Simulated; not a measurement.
# S8CuFeCr4, a composed functional: a self-consistent calculation at fixed positions

Program: an electronic-structure code (development build), plane waves with its own PAW datasets. The cell is strained, with displaced atoms. It was generated, and needn't be a real material.

## Input

Lengths are in Å, energies in eV and positions fractional. Keys for the starting density, mixing and convergence are left out.

```yaml
crystal:
  lattice:
    - [-0.020477, 4.85292, 4.868407]
    - [4.882444, -0.006516, 4.854446]
    - [4.926145, 4.88266, -0.050217]
  atoms:
    - { symbol: S, position: [0.561243, 0.611616, 0.645526] }
    - { symbol: S, position: [0.185701, 0.6187, 0.588687] }
    - { symbol: S, position: [0.535957, 0.627744, 0.214214] }
    - { symbol: S, position: [0.600255, 0.115349, 0.631124] }
    - { symbol: S, position: [0.150197, 0.184548, 0.150001] }
    - { symbol: S, position: [0.618851, 0.122524, 0.119525] }
    - { symbol: S, position: [0.129351, 0.102608, 0.615075] }
    - { symbol: S, position: [0.106631, 0.632341, 0.184054] }
    - { symbol: Cu, position: [0.691285, 0.764014, 0.778701] }
    - { symbol: Fe, position: [0.016393, 0.986456, 0.957915] }
    - { symbol: Cr, position: [0.330077, 0.390423, 0.350668] }
    - { symbol: Cr, position: [0.884071, 0.425655, 0.331397] }
    - { symbol: Cr, position: [0.386142, 0.355122, 0.841735] }
    - { symbol: Cr, position: [0.361057, 0.896024, 0.358771] }
kpoints:
  mp_grid: { grid: [3, 3, 3], shift: [0.5, 0.5, 0.5] }
magnetization:
  spin_polarized: false
scf:
  occupations: { method: fermi_dirac }
  lower_state_search: "off"
hamiltonian:
  pseudopotentials: { kind: paw }
  xc: { exchange: { rpw86: 0.82, b88: 0.18 }, correlation: lda }
basis:
  ecutwfc: 420
```

## Result

- Free energy: -32353.7228 eV per cell, -2310.9802 eV per atom (its zero depends on the PAW datasets)
- Energy extrapolated to zero smearing: -32353.3936 eV per cell
- Valence electrons: 139
- k-points at the start of the run: 14
- Spin: not polarised

Electrons near each atom are the smooth valence density's integral over a sphere (radii in Å: S 1.32, Cu 1.40, Fe 1.40, Cr 1.40). The spheres may overlap, only waves up to 11 Å⁻¹ are summed, and the values aren't ionic charges.

| Atom | Electrons |
|---|---|
| S 1 | 5.60 |
| S 2 | 5.60 |
| S 3 | 5.75 |
| S 4 | 5.67 |
| S 5 | 5.86 |
| S 6 | 5.49 |
| S 7 | 5.81 |
| S 8 | 6.06 |
| Cu 9 | 18.75 |
| Fe 10 | 16.20 |
| Cr 11 | 14.10 |
| Cr 12 | 13.71 |
| Cr 13 | 14.06 |
| Cr 14 | 14.32 |

Long-wave Fourier components of the smooth valence density, as its integral over the cell times exp(-iG·r), in electrons:

| h k l | d, Å | Re | Im |
|---|---|---|---|
| 0 0 1 | 5.695 | -1.86 | -2.07 |
| 1 0 0 | 5.649 | -10.6 | -10.9 |
| 0 1 0 | 5.628 | -3.25 | 2.59 |
| 1 1 1 | 5.617 | -3.42 | 8.09 |
| 0 1 1 | 4.914 | 2.26 | 9.48 |
| 1 1 0 | 4.886 | -7.48 | -2.90 |
| 1 0 1 | 4.871 | -6.58 | -1.34 |
| 1 0 -1 | 3.488 | 27.2 | 14.1 |
| 1 1 2 | 3.468 | 29.1 | 0.63 |
| 0 1 -1 | 3.462 | 26.2 | -9.89 |
| 1 -1 0 | 3.451 | 25.0 | 4.89 |
| 1 2 1 | 3.442 | 27.6 | 5.05 |
| 2 1 1 | 3.437 | 29.2 | 11.8 |
| 0 1 2 | 2.976 | 21.3 | -15.7 |

This state isn't known to be the ground state.
